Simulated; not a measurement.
# Na4Mg2Pb2, PBE: a self-consistent calculation at fixed positions

Program: an electronic-structure code (development build), plane waves with its own PAW datasets. The cell matches entry 4338303 of the Crystallography Open Database, at 1.035 times its volume per atom.

## Input

Lengths are in Å, energies in eV and positions fractional. Keys for the starting density, mixing and convergence are left out.

```yaml
crystal:
  lattice:
    - [5.16875, 0.0, 0.0]
    - [-2.584375, 4.476269, 0.0]
    - [0.0, 0.0, 10.287938]
  atoms:
    - { symbol: Na, position: [0.3333, 0.6667, 0.5808] }
    - { symbol: Na, position: [0.6666, 0.3333, 0.0808] }
    - { symbol: Na, position: [0.3333, 0.6667, 0.9192] }
    - { symbol: Na, position: [0.6667, 0.3334, 0.4192] }
    - { symbol: Mg, position: [0.0, 0.0, 0.25] }
    - { symbol: Mg, position: [0.0, 0.0, 0.75] }
    - { symbol: Pb, position: [0.3333, 0.6667, 0.25] }
    - { symbol: Pb, position: [0.6666, 0.3333, 0.75] }
kpoints:
  mp_grid: { grid: [4, 4, 2], shift: [0.0, 0.0, 0.0] }
magnetization:
  spin_polarized: false
scf:
  occupations: { method: fermi_dirac }
  lower_state_search: "off"
hamiltonian:
  pseudopotentials: { kind: paw }
  xc: pbe
basis:
  ecutwfc: 420
```

## Result

- Free energy: -33607.0933 eV per cell, -4200.8867 eV per atom (its zero depends on the PAW datasets)
- Energy extrapolated to zero smearing: -33607.0592 eV per cell
- Valence electrons: 84
- k-points at the start of the run: 20
- Spin: not polarised

Electrons near each atom are the smooth valence density's integral over a sphere (radii in Å: Na 1.40, Mg 1.40, Pb 1.40). The spheres may overlap, only waves up to 11 Å⁻¹ are summed, and the values aren't ionic charges.

| Atom | Electrons |
|---|---|
| Na 1 | 8.23 |
| Na 2 | 8.23 |
| Na 3 | 8.23 |
| Na 4 | 8.23 |
| Mg 5 | 8.80 |
| Mg 6 | 8.80 |
| Pb 7 | 12.14 |
| Pb 8 | 12.14 |

Long-wave Fourier components of the smooth valence density, as its integral over the cell times exp(-iG·r), in electrons:

| h k l | d, Å | Re | Im |
|---|---|---|---|
| 0 0 2 | 5.144 | -22.9 | 0.00 |
| 0 1 0 | 4.476 | -9.17 | 0.00 |
| 1 0 0 | 4.476 | -9.17 | -0.01 |
| 1 -1 0 | 4.476 | -9.18 | -0.01 |
| 0 1 1 | 4.105 | 4.64 | 0.00 |
| 0 1 -1 | 4.105 | -4.64 | 0.00 |
| 1 0 1 | 4.105 | -4.64 | -0.01 |
| 1 0 -1 | 4.105 | 4.63 | 0.00 |
| 1 -1 1 | 4.105 | 4.64 | 0.00 |
| 1 -1 -1 | 4.105 | -4.64 | 0.00 |
| 0 1 2 | 3.377 | -13.8 | 0.00 |
| 0 1 -2 | 3.377 | -13.8 | 0.00 |
| 1 0 2 | 3.377 | -13.8 | 0.00 |
| 1 0 -2 | 3.377 | -13.8 | 0.00 |

This state isn't known to be the ground state.
